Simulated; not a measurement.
# Cu2Ga2Se4, revPBE: a self-consistent calculation at fixed positions

Program: an electronic-structure code (development build), plane waves with its own PAW datasets. The cell is strained, with displaced atoms. It was generated, and needn't be a real material.

## Input

Lengths are in Å, energies in eV and positions fractional. Keys for the starting density, mixing and convergence are left out.

```yaml
crystal:
  lattice:
    - [0.016726, 5.551499, -0.029247]
    - [5.581818, 0.016726, -0.023046]
    - [2.821884, 2.812808, -5.483223]
  atoms:
    - { symbol: Cu, position: [0.032681, 0.9954, 0.985093] }
    - { symbol: Cu, position: [0.733464, 0.222174, 0.522862] }
    - { symbol: Ga, position: [0.52605, 0.519035, 0.966237] }
    - { symbol: Ga, position: [0.25706, 0.739565, 0.50263] }
    - { symbol: Se, position: [0.382061, 0.38163, 0.743077] }
    - { symbol: Se, position: [0.616062, 0.122917, 0.254296] }
    - { symbol: Se, position: [0.879986, 0.889973, 0.745084] }
    - { symbol: Se, position: [0.12137, 0.604743, 0.263687] }
kpoints:
  mp_grid: { grid: [4, 4, 4], shift: [0.5, 0.5, 0.5] }
magnetization:
  spin_polarized: false
scf:
  occupations: { method: fermi_dirac, width: 0.0134 }
  lower_state_search: "off"
hamiltonian:
  pseudopotentials: { kind: paw }
  xc: revpbe
basis:
  ecutwfc: 420
```

## Result

- Free energy: -42728.4314 eV per cell, -5341.0539 eV per atom (its zero depends on the PAW datasets)
- Energy extrapolated to zero smearing: -42728.4314 eV per cell
- Valence electrons: 128
- k-points at the start of the run: 32
- Spin: not polarised

Electrons near each atom are the smooth valence density's integral over a sphere (radii in Å: Cu 1.40, Ga 1.40, Se 1.40). The spheres may overlap, only waves up to 11 Å⁻¹ are summed, and the values aren't ionic charges.

| Atom | Electrons |
|---|---|
| Cu 1 | 18.60 |
| Cu 2 | 18.79 |
| Ga 3 | 12.20 |
| Ga 4 | 12.25 |
| Se 5 | 15.29 |
| Se 6 | 15.17 |
| Se 7 | 15.29 |
| Se 8 | 15.16 |

Long-wave Fourier components of the smooth valence density, as its integral over the cell times exp(-iG·r), in electrons:

| h k l | d, Å | Re | Im |
|---|---|---|---|
| 0 0 1 | 5.457 | -2.77 | 6.62 |
| 0 1 1 | 4.986 | 6.07 | 8.24 |
| 1 0 1 | 4.969 | 5.04 | -7.56 |
| 0 1 0 | 4.953 | 7.82 | -5.70 |
| 1 0 0 | 4.927 | 3.13 | 4.05 |
| 1 1 1 | 3.948 | 0.12 | -1.22 |
| 1 -1 0 | 3.924 | -0.29 | -0.40 |
| 1 1 2 | 3.219 | 47.9 | -44.3 |
| 1 -1 1 | 3.188 | 48.3 | 40.1 |
| 1 -1 -1 | 3.183 | 47.8 | -52.1 |
| 1 1 0 | 3.179 | 47.2 | 44.0 |
| 0 1 2 | 3.059 | 3.12 | -4.54 |
| 1 0 2 | 3.057 | 9.10 | 3.99 |
| 0 1 -1 | 3.036 | 3.40 | 5.50 |

This state isn't known to be the ground state.
